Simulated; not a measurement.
# K2PtCl6, HSE06: a self-consistent calculation at fixed positions

Program: an electronic-structure code (development build), plane waves with its own PAW datasets. The cell matches entry 2105525 of the Crystallography Open Database, at 1.044 times its volume per atom.

## Input

Lengths are in Å, energies in eV and positions fractional. Keys for the starting density, mixing and convergence are left out.

```yaml
crystal:
  lattice:
    - [0.0, 4.906532, 4.906532]
    - [4.906532, 0.0, 4.906532]
    - [4.906532, 4.906532, 0.0]
  atoms:
    - { symbol: K, position: [0.25, 0.25, 0.25] }
    - { symbol: K, position: [0.75, 0.75, 0.75] }
    - { symbol: Pt, position: [0.0, 0.0, 0.0] }
    - { symbol: Cl, position: [0.76074, 0.23926, 0.23926] }
    - { symbol: Cl, position: [0.23926, 0.76074, 0.23926] }
    - { symbol: Cl, position: [0.23926, 0.76074, 0.76074] }
    - { symbol: Cl, position: [0.76074, 0.23926, 0.76074] }
    - { symbol: Cl, position: [0.23926, 0.23926, 0.76074] }
    - { symbol: Cl, position: [0.76074, 0.76074, 0.23926] }
kpoints:
  mp_grid: { grid: [2, 2, 2], shift: [0, 0, 0] }
magnetization:
  spin_polarized: false
scf:
  occupations: { method: fermi_dirac }
hamiltonian:
  pseudopotentials: { kind: paw }
  xc: hse06
basis:
  ecutwfc: 420
```

## Result

The hybrid ran on the mesh above. Its free energy and density were then corrected to a 3×3×3 mesh, by adding the change that a PBE run showed between the two meshes.

- Free energy: -22094.7906 eV per cell, -2454.9767 eV per atom (its zero depends on the PAW datasets)
- Valence electrons: 78
- k-points at the start of the run: 3
- Spin: not polarised

Electrons near each atom are the smooth valence density's integral over a sphere (radii in Å: K 1.40, Pt 1.40, Cl 1.28). The spheres may overlap, only waves up to 11 Å⁻¹ are summed, and the values aren't ionic charges.

| Atom | Electrons |
|---|---|
| K 1 | 7.79 |
| K 2 | 7.79 |
| Pt 3 | 17.08 |
| Cl 4 | 6.24 |
| Cl 5 | 6.24 |
| Cl 6 | 6.24 |
| Cl 7 | 6.24 |
| Cl 8 | 6.24 |
| Cl 9 | 6.24 |

Long-wave Fourier components of the smooth valence density, as its integral over the cell times exp(-iG·r), in electrons:

| h k l | d, Å | Re | Im |
|---|---|---|---|
| 0 0 1 | 5.666 | 17.6 | 0.00 |
| 0 1 0 | 5.666 | 17.6 | 0.00 |
| 1 0 0 | 5.666 | 17.6 | 0.00 |
| 1 1 1 | 5.666 | 17.6 | 0.00 |
| 0 1 1 | 4.907 | 11.6 | 0.00 |
| 1 0 1 | 4.907 | 11.6 | 0.00 |
| 1 1 0 | 4.907 | 11.6 | 0.00 |
| 0 1 -1 | 3.469 | 14.9 | 0.00 |
| 1 0 -1 | 3.469 | 14.9 | 0.00 |
| 1 1 2 | 3.469 | 14.9 | 0.00 |
| 1 2 1 | 3.469 | 14.9 | 0.00 |
| 1 -1 0 | 3.469 | 14.9 | 0.00 |
| 2 1 1 | 3.469 | 14.9 | 0.00 |
| 0 1 2 | 2.959 | 10.1 | 0.00 |

This state isn't known to be the ground state.
